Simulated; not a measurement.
# B3C2Y2, a composed functional: a self-consistent calculation at fixed positions

Program: an electronic-structure code (development build), plane waves with its own PAW datasets. The cell is strained, with displaced atoms. It was generated, and needn't be a real material.

## Input

Lengths are in Å, energies in eV and positions fractional. Keys for the starting density, mixing and convergence are left out.

```yaml
crystal:
  lattice:
    - [3.468664, -0.067708, -0.043134]
    - [1.87119, -6.801231, 0.012277]
    - [0.045996, 0.017855, -3.648786]
  atoms:
    - { symbol: B, position: [0.027737, 0.995545, 0.991496] }
    - { symbol: C, position: [0.080112, 0.768496, 0.033312] }
    - { symbol: C, position: [0.937694, 0.213927, 0.987931] }
    - { symbol: B, position: [0.227647, 0.563697, 0.998407] }
    - { symbol: B, position: [0.791624, 0.421826, 0.975649] }
    - { symbol: "Y", position: [0.395232, 0.280823, 0.489974] }
    - { symbol: "Y", position: [0.610068, 0.743468, 0.55193] }
kpoints:
  mp_grid: { grid: [5, 3, 5], shift: [0.0, 0.5, 0.0] }
magnetization:
  spin_polarized: false
scf:
  occupations: { method: fermi_dirac, width: 0.1063 }
  lower_state_search: "off"
hamiltonian:
  pseudopotentials: { kind: paw }
  xc: { exchange: r2scan, correlation: pbe }
basis:
  ecutwfc: 500
```

## Result

- Free energy: -8695.4541 eV per cell, -1242.2077 eV per atom (its zero depends on the PAW datasets)
- Energy extrapolated to zero smearing: -8695.4155 eV per cell
- Valence electrons: 39
- k-points at the start of the run: 38
- Spin: not polarised

Electrons near each atom are the smooth valence density's integral over a sphere (radii in Å: B 1.15, C 1.06, Y 1.40). The spheres may overlap, only waves up to 11 Å⁻¹ are summed, and the values aren't ionic charges.

| Atom | Electrons |
|---|---|
| B 1 | 3.36 |
| C 2 | 4.35 |
| C 3 | 4.39 |
| B 4 | 3.54 |
| B 5 | 3.50 |
| Y 6 | 9.03 |
| Y 7 | 9.01 |

Long-wave Fourier components of the smooth valence density, as its integral over the cell times exp(-iG·r), in electrons:

| h k l | d, Å | Re | Im |
|---|---|---|---|
| 0 1 0 | 6.763 | -3.09 | 0.09 |
| 0 0 1 | 3.648 | -1.47 | 1.71 |
| 1 1 0 | 3.390 | -0.72 | 0.35 |
| 0 2 0 | 3.382 | -12.9 | 1.49 |
| 1 0 0 | 3.325 | -2.12 | -0.43 |
| 0 1 -1 | 3.225 | 2.34 | 0.29 |
| 0 1 1 | 3.196 | -0.35 | -0.07 |
| 1 2 0 | 2.802 | 5.05 | -1.86 |
| 1 -1 0 | 2.696 | 5.14 | 0.44 |
| 1 1 1 | 2.511 | 9.87 | -1.47 |
| 0 2 -1 | 2.493 | 5.97 | -0.87 |
| 1 0 1 | 2.491 | 9.63 | -1.29 |
| 0 2 1 | 2.467 | 6.40 | -2.12 |
| 1 1 -1 | 2.456 | 5.74 | 0.04 |

This state isn't known to be the ground state.
